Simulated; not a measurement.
# Y2Sb2O8Tl, PBE: a self-consistent calculation at fixed positions

Program: an electronic-structure code (development build), plane waves with its own PAW datasets. The cell is a crystal's, with a point defect. It was generated, and needn't be a real material.

## Input

Lengths are in Å, energies in eV and positions fractional. Keys for the starting density, mixing and convergence are left out.

```yaml
crystal:
  lattice:
    - [-3.580884, 3.554475, 3.286351]
    - [3.623366, -3.608409, 3.392317]
    - [3.656621, 3.684145, -3.345628]
  atoms:
    - { symbol: "Y", position: [0.009172, 0.010323, 0.011205] }
    - { symbol: "Y", position: [0.748512, 0.246886, 0.506869] }
    - { symbol: Sb, position: [0.496891, 0.503129, 0.001579] }
    - { symbol: Sb, position: [0.24434, 0.750783, 0.494556] }
    - { symbol: O, position: [0.47037, 0.296539, 0.17588] }
    - { symbol: O, position: [0.048915, 0.380353, 0.326082] }
    - { symbol: O, position: [0.134837, 0.304068, 0.821386] }
    - { symbol: O, position: [0.043501, 0.721442, 0.673198] }
    - { symbol: O, position: [0.284707, 0.956654, 0.337629] }
    - { symbol: O, position: [0.698339, 0.515891, 0.821397] }
    - { symbol: O, position: [0.627084, 0.945358, 0.6773] }
    - { symbol: O, position: [0.699103, 0.874769, 0.183686] }
    - { symbol: Tl, position: [0.223121, 0.153051, 0.540108] }
kpoints:
  mp_grid: { grid: [4, 4, 4], shift: [0.5, 0.5, 0.0] }
magnetization:
  spin_polarized: false
scf:
  occupations: { method: fermi_dirac }
  lower_state_search: "off"
hamiltonian:
  pseudopotentials: { kind: paw }
  xc: pbe
basis:
  ecutwfc: 420
```

## Result

- Free energy: -36641.8734 eV per cell, -2818.6056 eV per atom (its zero depends on the PAW datasets)
- Energy extrapolated to zero smearing: -36641.8292 eV per cell
- Valence electrons: 113
- k-points at the start of the run: 32
- Spin: not polarised

Electrons near each atom are the smooth valence density's integral over a sphere (radii in Å: Y 1.40, Sb 1.40, O 0.95, Tl 1.40). The spheres may overlap, only waves up to 11 Å⁻¹ are summed, and the values aren't ionic charges.

| Atom | Electrons |
|---|---|
| Y 1 | 8.92 |
| Y 2 | 8.96 |
| Sb 3 | 14.76 |
| Sb 4 | 14.79 |
| O 5 | 5.77 |
| O 6 | 5.79 |
| O 7 | 5.95 |
| O 8 | 5.77 |
| O 9 | 6.19 |
| O 10 | 5.79 |
| O 11 | 5.77 |
| O 12 | 5.79 |
| Tl 13 | 12.68 |

Long-wave Fourier components of the smooth valence density, as its integral over the cell times exp(-iG·r), in electrons:

| h k l | d, Å | Re | Im |
|---|---|---|---|
| 0 0 1 | 5.187 | -10.7 | 2.10 |
| 1 -1 0 | 5.079 | 9.00 | -4.38 |
| 0 1 0 | 4.953 | 2.46 | -5.56 |
| 0 1 -1 | 4.948 | -11.8 | 3.32 |
| 1 0 -1 | 4.889 | -7.03 | 11.5 |
| 1 0 0 | 4.868 | -1.64 | -13.4 |
| 1 -1 -1 | 3.639 | 32.4 | 2.59 |
| 1 -1 1 | 3.618 | 34.7 | 5.90 |
| 1 1 -1 | 3.339 | 4.48 | 5.91 |
| 0 1 1 | 2.948 | -14.1 | -6.72 |
| 0 1 -2 | 2.946 | -4.12 | 9.12 |
| 1 0 -2 | 2.938 | -8.23 | -17.3 |
| 1 -2 0 | 2.925 | -5.63 | 15.3 |
| 1 0 1 | 2.925 | -12.0 | 17.7 |

This state isn't known to be the ground state.
